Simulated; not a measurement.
# Na2Au2O4, a composed functional: a self-consistent calculation at fixed positions

Program: an electronic-structure code (development build), plane waves with its own PAW datasets. The cell matches entry 8101055 of the Crystallography Open Database, at 0.993 times its volume per atom.

## Input

Lengths are in Å, energies in eV and positions fractional. Keys for the starting density, mixing and convergence are left out.

```yaml
crystal:
  lattice:
    - [3.886254, 0.0, 0.0]
    - [1.943127, -5.672858, 0.0]
    - [0.0, 0.0, -5.671361]
  atoms:
    - { symbol: Na, position: [0.312, 0.376, 0.75] }
    - { symbol: Na, position: [0.688, 0.624, 0.25] }
    - { symbol: Au, position: [0.984, 0.032, 0.75] }
    - { symbol: Au, position: [0.016, 0.968, 0.25] }
    - { symbol: O, position: [0.118, 0.764, 0.0] }
    - { symbol: O, position: [0.882, 0.236, 0.5] }
    - { symbol: O, position: [0.882, 0.236, 0.0] }
    - { symbol: O, position: [0.118, 0.764, 0.5] }
kpoints:
  mp_grid: { grid: [5, 3, 3], shift: [0.0, 0.0, 0.5] }
magnetization:
  spin_polarized: false
scf:
  occupations: { method: fermi_dirac, width: 0.0912 }
  lower_state_search: "off"
hamiltonian:
  pseudopotentials: { kind: paw }
  xc: { exchange: r2scan, correlation: pbe }
basis:
  ecutwfc: 500
```

## Result

- Free energy: -31569.3220 eV per cell, -3946.1652 eV per atom (its zero depends on the PAW datasets)
- Energy extrapolated to zero smearing: -31569.3220 eV per cell
- Valence electrons: 80
- k-points at the start of the run: 16
- Spin: not polarised

Electrons near each atom are the smooth valence density's integral over a sphere (radii in Å: Na 1.40, Au 1.40, O 0.95). The spheres may overlap, only waves up to 11 Å⁻¹ are summed, and the values aren't ionic charges.

| Atom | Electrons |
|---|---|
| Na 1 | 8.29 |
| Na 2 | 8.29 |
| Au 3 | 18.71 |
| Au 4 | 18.71 |
| O 5 | 5.78 |
| O 6 | 5.78 |
| O 7 | 5.78 |
| O 8 | 5.78 |

Long-wave Fourier components of the smooth valence density, as its integral over the cell times exp(-iG·r), in electrons:

| h k l | d, Å | Re | Im |
|---|---|---|---|
| 0 1 0 | 5.673 | 22.4 | 0.00 |
| 0 1 1 | 4.011 | 16.0 | 0.00 |
| 0 1 -1 | 4.011 | -16.0 | 0.00 |
| 1 0 0 | 3.677 | 35.8 | 0.00 |
| 1 1 0 | 3.677 | 35.8 | 0.00 |
| 1 0 1 | 3.085 | 10.1 | 0.00 |
| 1 0 -1 | 3.085 | -10.1 | 0.00 |
| 1 1 1 | 3.085 | -10.1 | 0.00 |
| 1 1 -1 | 3.085 | 10.1 | 0.00 |
| 0 2 0 | 2.836 | 3.30 | 0.00 |
| 0 0 2 | 2.836 | -17.7 | 0.00 |
| 1 2 0 | 2.710 | 21.6 | 0.00 |
| 1 -1 0 | 2.710 | 21.6 | 0.00 |
| 0 2 1 | 2.537 | -4.59 | 0.00 |

This state isn't known to be the ground state.
